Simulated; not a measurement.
# Bi2Na6, LDA with spin-orbit coupling: a self-consistent calculation at fixed positions

Program: an electronic-structure code (development build), plane waves with its own PAW datasets. The cell is a known structure type with other elements put in, at an estimated volume, with no exact symmetry. It was generated, and needn't be a real material.

## Input

Lengths are in Å, energies in eV and positions fractional. Keys for the starting density, mixing and convergence are left out.

```yaml
crystal:
  lattice:
    - [5.37586291, -0.09599077, -0.06413097]
    - [-2.77106222, 4.80364329, 0.00646907]
    - [-0.11365363, -0.05238045, 9.95427156]
  atoms:
    - { symbol: Bi, position: [0.335757, 0.626094, 0.243358] }
    - { symbol: Bi, position: [0.704339, 0.358721, 0.758142] }
    - { symbol: Na, position: [0.002884, 0.020449, 0.276722] }
    - { symbol: Na, position: [0.018178, 0.018752, 0.725828] }
    - { symbol: Na, position: [0.296874, 0.659648, 0.585686] }
    - { symbol: Na, position: [0.661433, 0.347498, 0.100885] }
    - { symbol: Na, position: [0.375979, 0.682272, 0.929763] }
    - { symbol: Na, position: [0.690325, 0.369429, 0.431474] }
kpoints:
  mp_grid: { grid: [4, 4, 2], shift: [0.5, 0.5, 0.0] }
magnetization:
  noncollinear: true
  spin_orbit: true
scf:
  occupations: { method: fermi_dirac, width: 0.0535 }
hamiltonian:
  pseudopotentials: { kind: paw_fr }
  xc: lda
basis:
  ecutwfc: 420
```

## Result

- Free energy: -33054.3262 eV per cell, -4131.7908 eV per atom (its zero depends on the PAW datasets)
- Energy extrapolated to zero smearing: -33054.3258 eV per cell
- Valence electrons: 84
- k-points at the start of the run: 16
- Spin: spinor wavefunctions, with every site's spin moment under 0.01 μB

Electrons near each atom are the smooth valence density's integral over a sphere (radii in Å: Bi 1.40, Na 1.40). The spheres may overlap, only waves up to 11 Å⁻¹ are summed, and the values aren't ionic charges.

| Atom | Electrons |
|---|---|
| Bi 1 | 12.99 |
| Bi 2 | 12.97 |
| Na 3 | 8.31 |
| Na 4 | 8.29 |
| Na 5 | 8.24 |
| Na 6 | 8.24 |
| Na 7 | 8.23 |
| Na 8 | 8.24 |

Long-wave Fourier components of the smooth valence density, as its integral over the cell times exp(-iG·r), in electrons:

| h k l | d, Å | Re | Im |
|---|---|---|---|
| 0 0 1 | 9.952 | -1.92 | -0.58 |
| 0 0 2 | 4.976 | -22.4 | -1.92 |
| 0 1 0 | 4.753 | -17.1 | -1.06 |
| 1 -1 0 | 4.750 | -8.08 | 1.58 |
| 1 0 0 | 4.607 | -8.30 | 1.05 |
| 1 -1 -1 | 4.312 | -7.83 | 5.78 |
| 0 1 -1 | 4.308 | -5.19 | -1.14 |
| 0 1 1 | 4.270 | 2.77 | 3.08 |
| 1 -1 1 | 4.261 | 6.97 | -1.96 |
| 1 0 -1 | 4.223 | -0.09 | -2.09 |
| 1 0 1 | 4.141 | -12.3 | 2.97 |
| 1 -1 -2 | 3.462 | -11.8 | -3.75 |
| 0 1 -2 | 3.457 | -9.02 | 2.53 |
| 1 0 -2 | 3.425 | -9.86 | -0.16 |

This state isn't known to be the ground state.
